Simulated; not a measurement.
# Ta5O9Ba2, PBEsol: a self-consistent calculation at fixed positions

Program: an electronic-structure code (development build), plane waves with its own PAW datasets. The cell is a known structure type with other elements put in, at an estimated volume. It was generated, and needn't be a real material.

## Input

Lengths are in Å, energies in eV and positions fractional. Keys for the starting density, mixing and convergence are left out.

```yaml
crystal:
  lattice:
    - [4.160366, 0.0, 0.0]
    - [0.0, 4.160366, 0.0]
    - [0.0, 0.0, 12.200919]
  atoms:
    - { symbol: Ta, position: [0.0, 0.5, 0.5] }
    - { symbol: Ta, position: [0.5, 0.0, 0.5] }
    - { symbol: O, position: [0.0, 0.0, 0.5] }
    - { symbol: O, position: [0.5, 0.5, 0.153] }
    - { symbol: O, position: [0.5, 0.5, 0.847] }
    - { symbol: Ba, position: [0.0, 0.0, 0.1636] }
    - { symbol: Ba, position: [0.0, 0.0, 0.8364] }
    - { symbol: Ta, position: [0.5, 0.5, 0.3296] }
    - { symbol: Ta, position: [0.5, 0.5, 0.6704] }
    - { symbol: Ta, position: [0.5, 0.5, 0.0] }
    - { symbol: O, position: [0.5, 0.0, 0.0] }
    - { symbol: O, position: [0.0, 0.5, 0.0] }
    - { symbol: O, position: [0.5, 0.0, 0.306] }
    - { symbol: O, position: [0.0, 0.5, 0.306] }
    - { symbol: O, position: [0.5, 0.0, 0.694] }
    - { symbol: O, position: [0.0, 0.5, 0.694] }
kpoints:
  mp_grid: { grid: [4, 4, 2], shift: [0.5, 0.5, 0.5] }
magnetization:
  spin_polarized: false
scf:
  occupations: { method: fermi_dirac }
  lower_state_search: "off"
hamiltonian:
  pseudopotentials: { kind: paw }
  xc: pbesol
basis:
  ecutwfc: 420
```

## Result

- Free energy: -65823.8635 eV per cell, -4113.9915 eV per atom (its zero depends on the PAW datasets)
- Energy extrapolated to zero smearing: -65823.7800 eV per cell
- Valence electrons: 139
- k-points at the start of the run: 3
- Spin: not polarised

Electrons near each atom are the smooth valence density's integral over a sphere (radii in Å: Ta 1.40, O 0.95, Ba 1.40). The spheres may overlap, only waves up to 11 Å⁻¹ are summed, and the values aren't ionic charges.

| Atom | Electrons |
|---|---|
| Ta 1 | 11.46 |
| Ta 2 | 11.46 |
| O 3 | 5.82 |
| O 4 | 5.78 |
| O 5 | 5.78 |
| Ba 6 | 7.44 |
| Ba 7 | 7.44 |
| Ta 8 | 11.51 |
| Ta 9 | 11.51 |
| Ta 10 | 12.07 |
| O 11 | 5.71 |
| O 12 | 5.71 |
| O 13 | 5.70 |
| O 14 | 5.70 |
| O 15 | 5.70 |
| O 16 | 5.70 |

Long-wave Fourier components of the smooth valence density, as its integral over the cell times exp(-iG·r), in electrons:

| h k l | d, Å | Re | Im |
|---|---|---|---|
| 0 0 1 | 12.201 | -10.2 | 0.00 |
| 0 0 2 | 6.101 | 9.71 | 0.00 |
| 0 1 0 | 4.160 | -20.9 | 0.00 |
| 1 0 0 | 4.160 | -20.9 | 0.00 |
| 0 0 3 | 4.067 | 10.5 | 0.00 |
| 0 1 1 | 3.938 | -5.44 | 0.00 |
| 0 1 -1 | 3.938 | -5.44 | 0.00 |
| 1 0 1 | 3.938 | -5.44 | 0.00 |
| 1 0 -1 | 3.938 | -5.44 | 0.00 |
| 0 1 2 | 3.437 | 4.31 | 0.00 |
| 0 1 -2 | 3.437 | 4.31 | 0.00 |
| 1 0 2 | 3.437 | 4.31 | 0.00 |
| 1 0 -2 | 3.437 | 4.31 | 0.00 |
| 0 0 4 | 3.050 | 20.1 | 0.00 |

This state isn't known to be the ground state.
